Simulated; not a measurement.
# WCa, PBE0: a self-consistent calculation at fixed positions

Program: an electronic-structure code (development build), plane waves with its own PAW datasets. The cell is a known structure type with other elements put in, at an estimated volume. It was generated, and needn't be a real material.

## Input

Lengths are in Å, energies in eV and positions fractional. Keys for the starting density, mixing and convergence are left out.

```yaml
crystal:
  lattice:
    - [1.802045, 3.121229, 0.0]
    - [-1.802045, 3.121229, 0.0]
    - [0.0, 0.0, 3.518098]
  atoms:
    - { symbol: W, position: [0.0, 0.0, 0.0] }
    - { symbol: Ca, position: [0.66667, 0.66666, 0.5] }
kpoints:
  mp_grid: { grid: [4, 4, 3], shift: [0, 0, 0] }
magnetization:
  spin_polarized: false
scf:
  occupations: { method: fermi_dirac }
hamiltonian:
  pseudopotentials: { kind: paw }
  xc: pbe0
basis:
  ecutwfc: 420
```

## Result

The hybrid ran on the mesh above. Its free energy and density were then corrected to a 6×6×5 mesh, by adding the change that a PBE run showed between the two meshes.

- Free energy: -12194.9148 eV per cell, -6097.4574 eV per atom (its zero depends on the PAW datasets)
- Valence electrons: 24
- k-points at the start of the run: 8
- Spin: not polarised

Electrons near each atom are the smooth valence density's integral over a sphere (radii in Å: W 1.40, Ca 1.40). The spheres may overlap, only waves up to 11 Å⁻¹ are summed, and the values aren't ionic charges.

| Atom | Electrons |
|---|---|
| W 1 | 12.28 |
| Ca 2 | 9.12 |

Long-wave Fourier components of the smooth valence density, as its integral over the cell times exp(-iG·r), in electrons:

| h k l | d, Å | Re | Im |
|---|---|---|---|
| 0 0 1 | 3.518 | 2.12 | 0.00 |
| 0 1 0 | 3.121 | 4.67 | 5.04 |
| 1 0 0 | 3.121 | 4.67 | 5.04 |
| 1 1 0 | 3.121 | 4.67 | -5.04 |
| 0 1 1 | 2.335 | 7.26 | -3.80 |
| 0 1 -1 | 2.335 | 7.26 | -3.80 |
| 1 0 1 | 2.335 | 7.26 | -3.80 |
| 1 0 -1 | 2.335 | 7.26 | -3.80 |
| 1 1 1 | 2.335 | 7.26 | 3.80 |
| 1 1 -1 | 2.335 | 7.26 | 3.80 |
| 1 -1 0 | 1.802 | 6.26 | 0.00 |
| 1 2 0 | 1.802 | 6.26 | 0.00 |
| 2 1 0 | 1.802 | 6.26 | 0.00 |
| 0 0 2 | 1.759 | 5.85 | 0.00 |

This state isn't known to be the ground state.
